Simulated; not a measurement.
# O2H2Se, PBE: a self-consistent calculation at fixed positions

Program: an electronic-structure code (development build), plane waves with its own PAW datasets. The cell is a known structure type with other elements put in, then strained and with its atoms displaced. It was generated, and needn't be a real material.

## Input

Lengths are in Å, energies in eV and positions fractional. Keys for the starting density, mixing and convergence are left out.

```yaml
crystal:
  lattice:
    - [3.270591, 0.045719, -0.013052]
    - [-1.595702, 2.72285, -0.000439]
    - [-0.02321, -0.014302, 5.662471]
  atoms:
    - { symbol: O, position: [0.317768, 0.595904, 0.593506] }
    - { symbol: O, position: [0.676067, 0.351382, 0.37717] }
    - { symbol: H, position: [0.378416, 0.688277, 0.318128] }
    - { symbol: H, position: [0.67595, 0.306108, 0.70164] }
    - { symbol: Se, position: [0.000161, 0.95869, 0.007732] }
kpoints:
  mp_grid: { grid: [6, 7, 3], shift: [0.0, 0.0, 0.0] }
magnetization:
  spin_polarized: false
scf:
  occupations: { method: fermi_dirac }
  lower_state_search: "off"
hamiltonian:
  pseudopotentials: { kind: paw }
  xc: pbe
basis:
  ecutwfc: 420
```

## Result

- Free energy: -6624.8070 eV per cell, -1324.9614 eV per atom (its zero depends on the PAW datasets)
- Energy extrapolated to zero smearing: -6624.7417 eV per cell
- Valence electrons: 30
- k-points at the start of the run: 64
- Spin: not polarised

Electrons near each atom are the smooth valence density's integral over a sphere (radii in Å: O 0.95, H 0.66, Se 1.40). The spheres may overlap, only waves up to 11 Å⁻¹ are summed, and the values aren't ionic charges.

| Atom | Electrons |
|---|---|
| O 1 | 5.27 |
| O 2 | 5.26 |
| H 3 | 0.40 |
| H 4 | 0.37 |
| Se 5 | 14.49 |

Long-wave Fourier components of the smooth valence density, as its integral over the cell times exp(-iG·r), in electrons:

| h k l | d, Å | Re | Im |
|---|---|---|---|
| 0 0 1 | 5.662 | 4.88 | -1.41 |
| 1 0 0 | 2.845 | 6.23 | 0.01 |
| 0 0 2 | 2.831 | 11.3 | -0.60 |
| 1 -1 0 | 2.775 | 6.80 | -2.15 |
| 0 1 0 | 2.745 | 3.75 | 1.64 |
| 1 0 -1 | 2.552 | 8.51 | 0.52 |
| 1 0 1 | 2.532 | 15.9 | 0.40 |
| 1 -1 -1 | 2.496 | 14.9 | -3.43 |
| 1 -1 1 | 2.487 | 7.04 | -2.92 |
| 0 1 -1 | 2.475 | 15.7 | 3.34 |
| 0 1 1 | 2.465 | 10.7 | 2.12 |
| 1 0 -2 | 2.016 | 12.4 | -0.01 |
| 1 0 2 | 1.997 | 2.75 | -2.07 |
| 1 -1 -2 | 1.986 | 2.67 | 0.60 |

This state isn't known to be the ground state.
